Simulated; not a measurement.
# Cu4Zn2Ge2S8, r2SCAN +U: a self-consistent calculation at fixed positions

Program: an electronic-structure code (development build), plane waves with its own PAW datasets. The cell is a known structure type with other elements put in, then strained and with its atoms displaced. It was generated, and needn't be a real material.

## Input

Lengths are in Å, energies in eV and positions fractional. Keys for the starting density, mixing and convergence are left out.

```yaml
crystal:
  lattice:
    - [7.047853, -0.072906, 0.018677]
    - [-0.062737, 6.649421, -0.010419]
    - [0.015418, -0.009995, 6.024259]
  atoms:
    - { symbol: Cu, position: [0.240334, 0.164249, 0.332554] }
    - { symbol: Cu, position: [0.242919, 0.779988, 0.870894] }
    - { symbol: Cu, position: [0.771286, 0.166475, 0.29082] }
    - { symbol: Cu, position: [0.764768, 0.817101, 0.831429] }
    - { symbol: Zn, position: [0.99154, 0.354409, 0.860449] }
    - { symbol: Zn, position: [0.485899, 0.664758, 0.324424] }
    - { symbol: Ge, position: [0.031515, 0.671193, 0.323556] }
    - { symbol: Ge, position: [0.515826, 0.362793, 0.845022] }
    - { symbol: S, position: [0.001091, 0.36081, 0.505227] }
    - { symbol: S, position: [0.515084, 0.62993, 0.944368] }
    - { symbol: S, position: [0.99316, 0.705526, 0.981269] }
    - { symbol: S, position: [0.515471, 0.304052, 0.492089] }
    - { symbol: S, position: [0.277328, 0.16661, 0.986861] }
    - { symbol: S, position: [0.216263, 0.839239, 0.462157] }
    - { symbol: S, position: [0.738986, 0.145724, 0.941714] }
    - { symbol: S, position: [0.762719, 0.803878, 0.473767] }
kpoints:
  mp_grid: { grid: [3, 3, 3], shift: [0.5, 0.5, 0.0] }
magnetization:
  spin_polarized: false
scf:
  occupations: { method: methfessel_paxton, width: 0.0374 }
  lower_state_search: "off"
hamiltonian:
  pseudopotentials: { kind: paw }
  xc: r2scan
  hubbard:
    projectors: all-electron-ortho-atomic
    sites: [{ species: Cu, l: d, u_eff: 3.41 }]
basis:
  ecutwfc: 500
```

## Result

- Free energy: -49030.8539 eV per cell, -3064.4284 eV per atom (its zero depends on the PAW datasets)
- Energy extrapolated to zero smearing: -49030.8539 eV per cell
- Valence electrons: 176
- k-points at the start of the run: 14
- Spin: not polarised

Electrons near each atom are the smooth valence density's integral over a sphere (radii in Å: Cu 1.40, Zn 1.40, Ge 1.40, S 1.32). The spheres may overlap, only waves up to 11 Å⁻¹ are summed, and the values aren't ionic charges.

| Atom | Electrons |
|---|---|
| Cu 1 | 18.94 |
| Cu 2 | 19.07 |
| Cu 3 | 18.69 |
| Cu 4 | 19.33 |
| Zn 5 | 11.53 |
| Zn 6 | 11.33 |
| Ge 7 | 13.92 |
| Ge 8 | 13.93 |
| S 9 | 5.53 |
| S 10 | 6.00 |
| S 11 | 6.17 |
| S 12 | 5.51 |
| S 13 | 5.53 |
| S 14 | 5.83 |
| S 15 | 5.65 |
| S 16 | 5.54 |

Eigenvalues of the Hubbard occupation matrices (for one spin):

- Cu 1 3d: 0.98 0.98 0.98 0.99 0.99
- Cu 2 3d: 0.97 0.98 0.99 0.99 0.99
- Cu 3 3d: 0.97 0.98 0.99 0.99 0.99
- Cu 4 3d: 0.97 0.97 0.98 0.99 0.99

Long-wave Fourier components of the smooth valence density, as the integral over the cell of the density times exp(-iG·r), in electrons:

| h k l | d, Å | Re | Im |
|---|---|---|---|
| 1 0 0 | 7.047 | 6.13 | -0.44 |
| 0 1 0 | 6.648 | 2.51 | 5.67 |
| 0 0 1 | 6.024 | 10.4 | -4.03 |
| 1 -1 0 | 4.884 | -0.40 | -2.22 |
| 1 1 0 | 4.789 | 8.38 | 8.49 |
| 1 0 1 | 4.591 | -8.91 | -2.32 |
| 1 0 -1 | 4.567 | 4.25 | 7.96 |
| 0 1 -1 | 4.471 | 17.3 | 20.7 |
| 0 1 1 | 4.457 | -23.3 | 1.62 |
| 1 -1 1 | 3.805 | -2.66 | 5.78 |
| 1 -1 -1 | 3.783 | -5.77 | -3.44 |
| 1 1 1 | 3.751 | 2.70 | 1.83 |
| 1 1 -1 | 3.746 | 12.5 | 6.53 |
| 2 0 0 | 3.523 | -23.3 | -1.01 |

This state isn't known to be the ground state.
